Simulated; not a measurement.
# V2N2, r2SCAN: a self-consistent calculation at fixed positions

Program: an electronic-structure code (development build), plane waves with its own PAW datasets. The cell is a known structure type with other elements put in, at an estimated volume. It was generated, and needn't be a real material.

## Input

Lengths are in Å, energies in eV and positions fractional. Keys for the starting density, mixing and convergence are left out.

```yaml
crystal:
  lattice:
    - [4.18360724, 2.09180362, 2.09180362]
    - [2.09180362, 4.18360724, 2.09180362]
    - [2.09180362, 2.09180362, 4.18360724]
  symmetry: { detect: false, time_reversal: true }
  atoms:
    - { symbol: V, position: [0.0, 0.0, 0.0], spin: 2.0 }
    - { symbol: V, position: [0.5, 0.5, 0.5], spin: 2.0 }
    - { symbol: "N", position: [0.25, 0.25, 0.25] }
    - { symbol: "N", position: [0.75, 0.75, 0.75] }
kpoints:
  mp_grid: { grid: [7, 7, 7], shift: [0.5, 0.5, 0.5] }
magnetization:
  spin_polarized: true
scf:
  occupations: { method: fermi_dirac, width: 0.0921 }
hamiltonian:
  pseudopotentials: { kind: paw }
  xc: r2scan
basis:
  ecutwfc: 500
```

## Result

- Free energy: -6608.6728 eV per cell, -1652.1682 eV per atom (its zero depends on the PAW datasets)
- Energy extrapolated to zero smearing: -6608.6269 eV per cell
- Valence electrons: 36
- k-points at the start of the run: 172
- Spin: collinear
- Total spin moment of the cell: about 0.0 μB

Electrons near each atom are the smooth valence density's integral over a sphere (radii in Å: V 1.40, N 1.02). The spheres may overlap, only waves up to 11 Å⁻¹ are summed, and the values aren't ionic charges. The spin moments are the program's own, from other spheres that don't overlap.

| Atom | Electrons | Spin moment, μB |
|---|---|---|
| V 1 | 12.83 | 1.26 |
| V 2 | 12.83 | -1.26 |
| N 3 | 5.08 | 0.00 |
| N 4 | 5.08 | 0.00 |

Long-wave Fourier components of the smooth valence density, as its integral over the cell times exp(-iG·r), in electrons:

| h k l | d, Å | Re | Im |
|---|---|---|---|
| 1 0 1 | 2.415 | 8.35 | 0.00 |
| 2 2 2 | 2.415 | 8.39 | 0.00 |
| 0 1 1 | 2.415 | 8.35 | 0.00 |
| 1 1 0 | 2.415 | 8.35 | 0.00 |
| 1 1 2 | 2.092 | 16.5 | 0.00 |
| 2 1 1 | 2.092 | 16.5 | 0.00 |
| 1 2 1 | 2.092 | 16.5 | 0.00 |
| 3 2 3 | 1.479 | 9.30 | 0.00 |
| 3 3 2 | 1.479 | 9.30 | 0.00 |
| 1 0 -1 | 1.479 | 9.20 | 0.00 |
| 2 3 3 | 1.479 | 9.30 | 0.00 |
| 0 1 -1 | 1.479 | 9.20 | 0.00 |
| 1 -1 0 | 1.479 | 9.20 | 0.00 |
| 2 3 1 | 1.261 | 4.07 | 0.00 |

This state isn't known to be the ground state.
